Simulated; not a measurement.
# F2Si2O7, a composed functional: a self-consistent calculation at fixed positions

Program: an electronic-structure code (development build), plane waves with its own PAW datasets. The cell is a known structure type with other elements put in, then strained and with its atoms displaced. It was generated, and needn't be a real material.

## Input

Lengths are in Å, energies in eV and positions fractional. Keys for the starting density, mixing and convergence are left out.

```yaml
crystal:
  lattice:
    - [3.164672, 4.007896, 0.144754]
    - [3.163294, -4.006841, -0.096479]
    - [0.85652, -0.124307, -4.224447]
  atoms:
    - { symbol: F, position: [0.698321, 0.306562, 0.491167] }
    - { symbol: F, position: [0.298364, 0.694851, 0.507653] }
    - { symbol: Si, position: [0.215429, 0.221818, 0.082439] }
    - { symbol: Si, position: [0.781395, 0.785752, 0.912168] }
    - { symbol: O, position: [0.384335, 0.38333, 0.787632] }
    - { symbol: O, position: [0.609404, 0.616728, 0.212875] }
    - { symbol: O, position: [0.992043, 0.992701, 0.994589] }
    - { symbol: O, position: [0.385101, 0.085965, 0.279875] }
    - { symbol: O, position: [0.912651, 0.612881, 0.722079] }
    - { symbol: O, position: [0.608092, 0.920999, 0.717131] }
    - { symbol: O, position: [0.095547, 0.390968, 0.258966] }
kpoints:
  mp_grid: { grid: [4, 4, 4], shift: [0.5, 0.5, 0.0] }
magnetization:
  spin_polarized: false
scf:
  occupations: { method: fermi_dirac }
  lower_state_search: "off"
hamiltonian:
  pseudopotentials: { kind: paw }
  xc: { exchange: rpbe, correlation: pbe }
basis:
  ecutwfc: 420
```

## Result

- Free energy: -6858.1005 eV per cell, -623.4637 eV per atom (its zero depends on the PAW datasets)
- Energy extrapolated to zero smearing: -6857.9211 eV per cell
- Valence electrons: 64
- k-points at the start of the run: 32
- Spin: not polarised

Electrons near each atom are the smooth valence density's integral over a sphere (radii in Å: F 0.96, Si 1.40, O 0.95). The spheres may overlap, only waves up to 11 Å⁻¹ are summed, and the values aren't ionic charges.

| Atom | Electrons |
|---|---|
| F 1 | 6.37 |
| F 2 | 6.37 |
| Si 3 | 10.10 |
| Si 4 | 10.10 |
| O 5 | 5.69 |
| O 6 | 5.65 |
| O 7 | 6.15 |
| O 8 | 5.69 |
| O 9 | 5.62 |
| O 10 | 5.69 |
| O 11 | 5.72 |

Long-wave Fourier components of the smooth valence density, as its integral over the cell times exp(-iG·r), in electrons:

| h k l | d, Å | Re | Im |
|---|---|---|---|
| 1 0 0 | 4.936 | -4.88 | -0.35 |
| 0 1 0 | 4.879 | -4.88 | 0.12 |
| 0 0 1 | 4.225 | -4.34 | 0.06 |
| 1 -1 0 | 4.002 | 2.95 | 0.12 |
| 0 1 1 | 3.537 | 0.27 | 0.25 |
| 1 0 1 | 3.410 | 1.61 | 0.14 |
| 1 1 0 | 3.106 | -3.45 | 0.94 |
| 1 0 -1 | 3.041 | 12.4 | -0.29 |
| 1 -1 -1 | 2.996 | 17.3 | 0.89 |
| 0 1 -1 | 2.934 | 11.7 | -0.61 |
| 1 -1 1 | 2.823 | 16.8 | 0.46 |
| 1 1 1 | 2.768 | -15.0 | 0.39 |
| 2 0 0 | 2.468 | 0.87 | 0.19 |
| 2 -1 0 | 2.462 | 5.41 | -0.04 |

This state isn't known to be the ground state.
